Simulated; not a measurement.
# Tl4Zr2S6, r2SCAN: a self-consistent calculation at fixed positions

Program: an electronic-structure code (development build), plane waves with its own PAW datasets. The cell matches entry 7019865 of the Crystallography Open Database, at 1.050 times its volume per atom.

## Input

Lengths are in Å, energies in eV and positions fractional. Keys for the starting density, mixing and convergence are left out.

```yaml
crystal:
  lattice:
    - [8.044533, 0.0, 0.0]
    - [0.0, 3.826283, 0.0]
    - [-1.358696, 0.0, 10.353809]
  atoms:
    - { symbol: Tl, position: [0.06374, 0.25, 0.66029] }
    - { symbol: Tl, position: [0.93626, 0.75, 0.33971] }
    - { symbol: Tl, position: [0.75009, 0.25, 0.00227] }
    - { symbol: Tl, position: [0.24991, 0.75, 0.99773] }
    - { symbol: Zr, position: [0.41111, 0.25, 0.33548] }
    - { symbol: Zr, position: [0.58889, 0.75, 0.66452] }
    - { symbol: S, position: [0.1362, 0.25, 0.1927] }
    - { symbol: S, position: [0.8638, 0.75, 0.8073] }
    - { symbol: S, position: [0.4565, 0.25, 0.7868] }
    - { symbol: S, position: [0.5435, 0.75, 0.2132] }
    - { symbol: S, position: [0.6888, 0.25, 0.51506] }
    - { symbol: S, position: [0.3112, 0.75, 0.48494] }
kpoints:
  mp_grid: { grid: [3, 5, 2], shift: [0.0, 0.5, 0.0] }
magnetization:
  spin_polarized: false
scf:
  occupations: { method: fermi_dirac }
  lower_state_search: "off"
hamiltonian:
  pseudopotentials: { kind: paw }
  xc: r2scan
basis:
  ecutwfc: 500
```

## Result

- Free energy: -59673.4227 eV per cell, -4972.7852 eV per atom (its zero depends on the PAW datasets)
- Energy extrapolated to zero smearing: -59673.4225 eV per cell
- Valence electrons: 112
- k-points at the start of the run: 12
- Spin: not polarised

Electrons near each atom are the smooth valence density's integral over a sphere (radii in Å: Tl 1.40, Zr 1.40, S 1.32). The spheres may overlap, only waves up to 11 Å⁻¹ are summed, and the values aren't ionic charges.

| Atom | Electrons |
|---|---|
| Tl 1 | 11.15 |
| Tl 2 | 11.15 |
| Tl 3 | 11.16 |
| Tl 4 | 11.16 |
| Zr 5 | 9.83 |
| Zr 6 | 9.83 |
| S 7 | 5.32 |
| S 8 | 5.32 |
| S 9 | 5.34 |
| S 10 | 5.34 |
| S 11 | 5.39 |
| S 12 | 5.39 |

Long-wave Fourier components of the smooth valence density, as the integral over the cell of the density times exp(-iG·r), in electrons:

| h k l | d, Å | Re | Im |
|---|---|---|---|
| 0 0 1 | 10.354 | -4.67 | 0.00 |
| 1 0 0 | 7.976 | -3.76 | 0.00 |
| 1 0 -1 | 6.758 | 8.68 | 0.00 |
| 1 0 1 | 5.955 | -5.09 | 0.00 |
| 0 0 2 | 5.177 | -3.17 | 0.00 |
| 1 0 -2 | 4.626 | -0.61 | 0.00 |
| 1 0 2 | 4.105 | -1.02 | 0.00 |
| 2 0 0 | 3.988 | 1.11 | 0.00 |
| 2 0 -1 | 3.895 | -32.2 | 0.00 |
| 0 1 1 | 3.589 | 2.58 | 0.00 |
| 0 1 -1 | 3.589 | -2.58 | 0.00 |
| 2 0 1 | 3.569 | -8.39 | 0.00 |
| 0 0 3 | 3.451 | 28.6 | 0.00 |
| 1 1 0 | 3.450 | 1.94 | 0.00 |

This state isn't known to be the ground state.
